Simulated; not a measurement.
# RuBr2O2H4, PBE: a self-consistent calculation at fixed positions

Program: an electronic-structure code (development build), plane waves with its own PAW datasets. The cell is a known structure type with other elements put in, at an estimated volume. It was generated, and needn't be a real material.

## Input

Lengths are in Å, energies in eV and positions fractional. Keys for the starting density, mixing and convergence are left out.

```yaml
crystal:
  lattice:
    - [3.822689, 4.491971, 0.0]
    - [3.822689, -4.491971, 0.0]
    - [0.494441, 0.0, -3.715522]
  atoms:
    - { symbol: Ru, position: [0.0, 0.0, 0.0] }
    - { symbol: Br, position: [0.2373, 0.2373, 0.4418] }
    - { symbol: Br, position: [0.7627, 0.7627, 0.5582] }
    - { symbol: O, position: [0.2378, 0.7622, 0.0] }
    - { symbol: O, position: [0.7622, 0.2378, 0.0] }
    - { symbol: H, position: [0.376155, 0.759709, 0.818848] }
    - { symbol: H, position: [0.240291, 0.623845, 0.181152] }
    - { symbol: H, position: [0.623845, 0.240291, 0.181152] }
    - { symbol: H, position: [0.759709, 0.376155, 0.818848] }
kpoints:
  mp_grid: { grid: [3, 3, 5], shift: [0.5, 0.5, 0.0] }
magnetization:
  spin_polarized: false
scf:
  occupations: { method: fermi_dirac }
  lower_state_search: "off"
hamiltonian:
  pseudopotentials: { kind: paw }
  xc: pbe
total_charge: -1
basis:
  ecutwfc: 420
```

## Result

- Free energy: -12637.7396 eV per cell, -1404.1933 eV per atom (its zero depends on the PAW datasets)
- Energy extrapolated to zero smearing: -12637.6943 eV per cell
- Valence electrons: 47
- k-points at the start of the run: 16
- Spin: not polarised

Electrons near each atom are the smooth valence density's integral over a sphere (radii in Å: Ru 1.40, Br 1.40, O 0.95, H 0.66). The spheres may overlap, only waves up to 11 Å⁻¹ are summed, and the values aren't ionic charges.

| Atom | Electrons |
|---|---|
| Ru 1 | 15.22 |
| Br 2 | 6.22 |
| Br 3 | 6.22 |
| O 4 | 5.95 |
| O 5 | 5.95 |
| H 6 | 0.93 |
| H 7 | 0.93 |
| H 8 | 0.93 |
| H 9 | 0.93 |

Long-wave Fourier components of the smooth valence density, as its integral over the cell times exp(-iG·r), in electrons:

| h k l | d, Å | Re | Im |
|---|---|---|---|
| 0 1 0 | 5.793 | 14.6 | 0.00 |
| 1 0 0 | 5.793 | 14.6 | 0.00 |
| 1 -1 0 | 4.492 | 9.64 | 0.00 |
| 1 1 0 | 3.789 | 15.2 | 0.00 |
| 0 0 1 | 3.716 | 15.1 | 0.00 |
| 0 1 1 | 3.281 | 7.72 | 0.00 |
| 1 0 1 | 3.281 | 7.72 | 0.00 |
| 0 1 -1 | 2.993 | 12.0 | 0.00 |
| 1 0 -1 | 2.993 | 12.0 | 0.00 |
| 0 2 0 | 2.896 | -5.42 | 0.00 |
| 2 0 0 | 2.896 | -5.42 | 0.00 |
| 1 -1 1 | 2.863 | -4.80 | 0.00 |
| 1 -1 -1 | 2.863 | -4.80 | 0.00 |
| 1 1 1 | 2.847 | 24.0 | 0.00 |

This state isn't known to be the ground state.
